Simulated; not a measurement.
# Se4Fe2, a composed functional: a self-consistent calculation at fixed positions

Program: an electronic-structure code (development build), plane waves with its own PAW datasets. The cell is a known structure type with other elements put in, at an estimated volume. It was generated, and needn't be a real material.

## Input

Lengths are in Å, energies in eV and positions fractional. Keys for the starting density, mixing and convergence are left out.

```yaml
crystal:
  lattice:
    - [3.854052, 0.0, 0.0]
    - [0.0, 3.854052, 0.0]
    - [0.0, 0.0, 7.874649]
  atoms:
    - { symbol: Se, position: [0.0, 0.0, 0.0] }
    - { symbol: Se, position: [0.5, 0.5, 0.0] }
    - { symbol: Se, position: [0.5, 0.0, 0.63] }
    - { symbol: Se, position: [0.0, 0.5, 0.37] }
    - { symbol: Fe, position: [0.5, 0.0, 0.27], spin: 4.0 }
    - { symbol: Fe, position: [0.0, 0.5, 0.73], spin: -4.0 }
kpoints:
  mp_grid: { grid: [5, 5, 3], shift: [0, 0, 0] }
magnetization:
  spin_polarized: true
scf:
  occupations: { method: fermi_dirac }
hamiltonian:
  pseudopotentials: { kind: paw }
  xc: { exchange: pbe, correlation: pbe, exx: { coeff: 0.247 } }
basis:
  ecutwfc: 420
```

## Result

- Free energy: -30839.2539 eV per cell, -5139.8757 eV per atom (its zero depends on the PAW datasets)
- Energy extrapolated to zero smearing: -30839.2439 eV per cell
- Valence electrons: 96
- k-points at the start of the run: 12
- Spin: collinear
- Total spin moment of the cell: about 0.0 μB

Electrons near each atom are the smooth valence density's integral over a sphere (radii in Å: Se 1.40, Fe 1.40). The spheres may overlap, only waves up to 11 Å⁻¹ are summed, and the values aren't ionic charges. The spin moments are the program's own, from other spheres that don't overlap.

| Atom | Electrons | Spin moment, μB |
|---|---|---|
| Se 1 | 15.01 | 0.00 |
| Se 2 | 15.01 | 0.00 |
| Se 3 | 14.89 | -0.21 |
| Se 4 | 14.89 | 0.21 |
| Fe 5 | 14.78 | 3.79 |
| Fe 6 | 14.78 | -3.79 |

Long-wave Fourier components of the smooth valence density, as the integral over the cell of the density times exp(-iG·r), in electrons:

| h k l | d, Å | Re | Im |
|---|---|---|---|
| 0 0 1 | 7.875 | 5.56 | 0.00 |
| 0 0 2 | 3.937 | -1.23 | 0.00 |
| 0 1 1 | 3.462 | 0.00 | -6.66 |
| 0 1 -1 | 3.462 | 0.00 | 6.66 |
| 1 0 1 | 3.462 | 0.00 | 6.66 |
| 1 0 -1 | 3.462 | 0.00 | -6.66 |
| 0 1 2 | 2.754 | 0.00 | -15.2 |
| 0 1 -2 | 2.754 | 0.00 | 15.2 |
| 1 0 2 | 2.754 | 0.00 | 15.2 |
| 1 0 -2 | 2.754 | 0.00 | -15.2 |
| 1 1 0 | 2.725 | -21.1 | 0.00 |
| 1 -1 0 | 2.725 | -21.1 | 0.00 |
| 0 0 3 | 2.625 | 42.5 | 0.00 |
| 1 1 1 | 2.575 | 35.4 | 0.00 |

This state isn't known to be the ground state.
